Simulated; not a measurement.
# Y12, a composed functional: a self-consistent calculation at fixed positions

Program: an electronic-structure code (development build), plane waves with its own PAW datasets. The cell is a slab in vacuum. It was generated, and needn't be a real material.

## Input

Lengths are in Å, energies in eV and positions fractional. Keys for the starting density, mixing and convergence are left out.

```yaml
crystal:
  lattice:
    - [3.578083, 0.0, 0.0]
    - [-0.024641, -5.72295, 0.0]
    - [0.0, 0.0, 30.575346]
  atoms:
    - { symbol: "Y", position: [0.526805, 0.76188, 0.033623] }
    - { symbol: "Y", position: [0.038663, 0.769443, 0.131282] }
    - { symbol: "Y", position: [0.472431, 0.748903, 0.23502] }
    - { symbol: "Y", position: [0.949209, 0.760501, 0.338538] }
    - { symbol: "Y", position: [0.48519, 0.724417, 0.437564] }
    - { symbol: "Y", position: [0.983351, 0.719362, 0.546856] }
    - { symbol: "Y", position: [0.047499, 0.235797, 0.071148] }
    - { symbol: "Y", position: [0.493438, 0.231033, 0.172264] }
    - { symbol: "Y", position: [0.993434, 0.249901, 0.276928] }
    - { symbol: "Y", position: [0.515615, 0.224513, 0.371089] }
    - { symbol: "Y", position: [0.972281, 0.196044, 0.480153] }
    - { symbol: "Y", position: [0.55466, 0.224481, 0.580728] }
kpoints:
  mp_grid: { grid: [5, 3, 1], shift: [0.5, 0.0, 0.0] }
magnetization:
  spin_polarized: false
scf:
  occupations: { method: fermi_dirac }
  lower_state_search: "off"
hamiltonian:
  pseudopotentials: { kind: paw }
  xc: { exchange: rpbe, correlation: lda }
basis:
  ecutwfc: 420
```

## Result

- Free energy: -46788.6261 eV per cell, -3899.0522 eV per atom (its zero depends on the PAW datasets)
- Energy extrapolated to zero smearing: -46788.2690 eV per cell
- Valence electrons: 132
- k-points at the start of the run: 8
- Spin: not polarised

Electrons near each atom are the smooth valence density's integral over a sphere (radii in Å: Y 1.40). The spheres may overlap, only waves up to 11 Å⁻¹ are summed, and the values aren't ionic charges.

| Atom | Electrons |
|---|---|
| Y 1 | 8.87 |
| Y 2 | 8.93 |
| Y 3 | 8.89 |
| Y 4 | 8.95 |
| Y 5 | 8.88 |
| Y 6 | 8.86 |
| Y 7 | 8.90 |
| Y 8 | 8.90 |
| Y 9 | 8.93 |
| Y 10 | 8.94 |
| Y 11 | 8.87 |
| Y 12 | 8.88 |

Long-wave Fourier components of the smooth valence density, as its integral over the cell times exp(-iG·r), in electrons:

| h k l | d, Å | Re | Im |
|---|---|---|---|
| 0 0 1 | 30.575 | -21.9 | -60.5 |
| 0 0 2 | 15.288 | 16.1 | -15.1 |
| 0 0 3 | 10.192 | -8.07 | -5.29 |
| 0 0 4 | 7.644 | 0.09 | -20.5 |
| 0 0 5 | 6.115 | 1.71 | 1.59 |
| 0 1 0 | 5.723 | 6.73 | 0.43 |
| 0 1 1 | 5.625 | 1.95 | 2.03 |
| 0 1 -1 | 5.625 | -1.78 | 8.63 |
| 0 1 2 | 5.360 | -1.41 | 1.92 |
| 0 1 -2 | 5.360 | 3.98 | 4.59 |
| 0 0 6 | 5.096 | -6.52 | -9.89 |
| 0 1 3 | 4.990 | 3.44 | -0.71 |
| 0 1 -3 | 4.990 | -4.81 | 3.82 |
| 0 1 4 | 4.581 | -3.55 | 5.22 |

This state isn't known to be the ground state.
